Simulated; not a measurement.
# Cu2Cd2V2F8, PBE: a self-consistent calculation at fixed positions

Program: an electronic-structure code (development build), plane waves with its own PAW datasets. The cell is disordered. It was generated, and needn't be a real material.

## Input

Lengths are in Å, energies in eV and positions fractional. Keys for the starting density, mixing and convergence are left out.

```yaml
crystal:
  lattice:
    - [5.895456, -1.218756, -0.605646]
    - [0.311625, 6.445052, 0.102868]
    - [-0.267384, 0.440487, 6.291604]
  atoms:
    - { symbol: Cu, position: [0.762331, 0.592662, 0.375736] }
    - { symbol: Cu, position: [0.66018, 0.919445, 0.019048] }
    - { symbol: Cd, position: [0.073852, 0.935456, 0.651545] }
    - { symbol: Cd, position: [0.524748, 0.396718, 0.951228] }
    - { symbol: V, position: [0.58803, 0.108172, 0.538439] }
    - { symbol: V, position: [0.258276, 0.481655, 0.469607] }
    - { symbol: F, position: [0.16078, 0.212105, 0.083757] }
    - { symbol: F, position: [0.336828, 0.98976, 0.180263] }
    - { symbol: F, position: [0.932883, 0.219163, 0.83481] }
    - { symbol: F, position: [0.093922, 0.71092, 0.135161] }
    - { symbol: F, position: [0.949043, 0.406715, 0.076626] }
    - { symbol: F, position: [0.033979, 0.965305, 0.241695] }
    - { symbol: F, position: [0.693527, 0.711506, 0.718043] }
    - { symbol: F, position: [0.290546, 0.698325, 0.925649] }
kpoints:
  mp_grid: { grid: [3, 3, 3], shift: [0.5, 0.5, 0.5] }
magnetization:
  spin_polarized: false
scf:
  occupations: { method: fermi_dirac }
  lower_state_search: "off"
hamiltonian:
  pseudopotentials: { kind: paw }
  xc: pbe
basis:
  ecutwfc: 420
```

## Result

- Free energy: -42027.0859 eV per cell, -3001.9347 eV per atom (its zero depends on the PAW datasets)
- Energy extrapolated to zero smearing: -42026.7142 eV per cell
- Valence electrons: 160
- k-points at the start of the run: 14
- Spin: not polarised

Electrons near each atom are the smooth valence density's integral over a sphere (radii in Å: Cu 1.40, Cd 1.40, V 1.40, F 0.96). The spheres may overlap, only waves up to 11 Å⁻¹ are summed, and the values aren't ionic charges.

| Atom | Electrons |
|---|---|
| Cu 1 | 17.94 |
| Cu 2 | 17.82 |
| Cd 3 | 18.42 |
| Cd 4 | 18.40 |
| V 5 | 11.36 |
| V 6 | 11.32 |
| F 7 | 6.52 |
| F 8 | 6.54 |
| F 9 | 6.56 |
| F 10 | 6.51 |
| F 11 | 6.52 |
| F 12 | 6.55 |
| F 13 | 6.58 |
| F 14 | 6.56 |

Long-wave Fourier components of the smooth valence density, as its integral over the cell times exp(-iG·r), in electrons:

| h k l | d, Å | Re | Im |
|---|---|---|---|
| 0 1 0 | 6.363 | 5.46 | 10.4 |
| 0 0 1 | 6.225 | 16.8 | -2.76 |
| 1 0 0 | 5.914 | 0.58 | 10.0 |
| 1 -1 0 | 4.684 | 17.7 | -12.0 |
| 1 0 -1 | 4.635 | -11.7 | 5.12 |
| 0 1 1 | 4.591 | 7.79 | 2.53 |
| 0 1 -1 | 4.320 | -1.61 | -16.8 |
| 1 -1 -1 | 4.066 | 3.15 | 11.4 |
| 1 1 0 | 4.049 | 3.54 | 3.44 |
| 1 0 1 | 4.008 | -12.1 | -3.66 |
| 1 1 -1 | 3.491 | 9.13 | -24.6 |
| 1 -1 1 | 3.486 | -13.8 | 24.0 |
| 1 1 1 | 3.304 | -4.94 | 21.0 |
| 0 2 0 | 3.181 | 25.4 | 11.0 |

This state isn't known to be the ground state.
